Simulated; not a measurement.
# Nd4Si4S4, PBE: a self-consistent calculation at fixed positions

Program: an electronic-structure code (development build), plane waves with its own PAW datasets. The cell is a known structure type with other elements put in, then strained and with its atoms displaced. It was generated, and needn't be a real material.

## Input

Lengths are in Å, energies in eV and positions fractional. Keys for the starting density, mixing and convergence are left out.

```yaml
crystal:
  lattice:
    - [7.831609, 0.0404, -0.033223]
    - [0.023927, 4.700415, -0.00085]
    - [-0.036955, -0.001597, 8.915696]
  atoms:
    - { symbol: Nd, position: [0.053074, 0.317485, 0.686173] }
    - { symbol: Nd, position: [0.510458, 0.69929, 0.154997] }
    - { symbol: Nd, position: [0.545055, 0.22702, 0.835581] }
    - { symbol: Nd, position: [0.965145, 0.749488, 0.335037] }
    - { symbol: Si, position: [0.278766, 0.236136, 0.378025] }
    - { symbol: Si, position: [0.244714, 0.721838, 0.872636] }
    - { symbol: Si, position: [0.799287, 0.251029, 0.089943] }
    - { symbol: Si, position: [0.692137, 0.7619, 0.635336] }
    - { symbol: S, position: [0.155403, 0.262688, 0.050822] }
    - { symbol: S, position: [0.353097, 0.750109, 0.544235] }
    - { symbol: S, position: [0.614051, 0.216827, 0.424987] }
    - { symbol: S, position: [0.859793, 0.721934, 0.936906] }
kpoints:
  mp_grid: { grid: [3, 4, 2], shift: [0.5, 0.5, 0.5] }
magnetization:
  spin_polarized: false
scf:
  occupations: { method: fermi_dirac }
  lower_state_search: "off"
hamiltonian:
  pseudopotentials: { kind: paw }
  xc: pbe
basis:
  ecutwfc: 420
```

## Result

- Free energy: -35470.6939 eV per cell, -2955.8912 eV per atom (its zero depends on the PAW datasets)
- Energy extrapolated to zero smearing: -35469.3503 eV per cell
- Valence electrons: 96
- k-points at the start of the run: 12
- Spin: not polarised

Electrons near each atom are the smooth valence density's integral over a sphere (radii in Å: Nd 1.40, Si 1.40, S 1.32). The spheres may overlap, only waves up to 11 Å⁻¹ are summed, and the values aren't ionic charges.

| Atom | Electrons |
|---|---|
| Nd 1 | 11.43 |
| Nd 2 | 11.43 |
| Nd 3 | 11.47 |
| Nd 4 | 11.40 |
| Si 5 | 2.84 |
| Si 6 | 2.92 |
| Si 7 | 2.95 |
| Si 8 | 2.85 |
| S 9 | 5.05 |
| S 10 | 5.06 |
| S 11 | 5.06 |
| S 12 | 5.09 |

Long-wave Fourier components of the smooth valence density, as its integral over the cell times exp(-iG·r), in electrons:

| h k l | d, Å | Re | Im |
|---|---|---|---|
| 0 0 1 | 8.915 | 2.90 | 1.46 |
| 1 0 0 | 7.831 | -2.02 | 1.52 |
| 1 0 -1 | 5.908 | -10.6 | 2.54 |
| 1 0 1 | 5.859 | -5.10 | 3.95 |
| 0 1 0 | 4.700 | -6.07 | 0.42 |
| 0 0 2 | 4.458 | -6.18 | 2.92 |
| 0 1 -1 | 4.158 | -20.3 | -1.10 |
| 0 1 1 | 4.157 | 17.1 | -2.63 |
| 1 1 0 | 4.048 | -6.31 | 2.92 |
| 1 -1 0 | 4.012 | -0.16 | 0.99 |
| 2 0 0 | 3.916 | 21.0 | -7.15 |
| 1 0 -2 | 3.888 | 3.04 | -2.71 |
| 1 0 2 | 3.860 | -8.07 | 0.10 |
| 1 1 -1 | 3.692 | 0.26 | 1.58 |

This state isn't known to be the ground state.
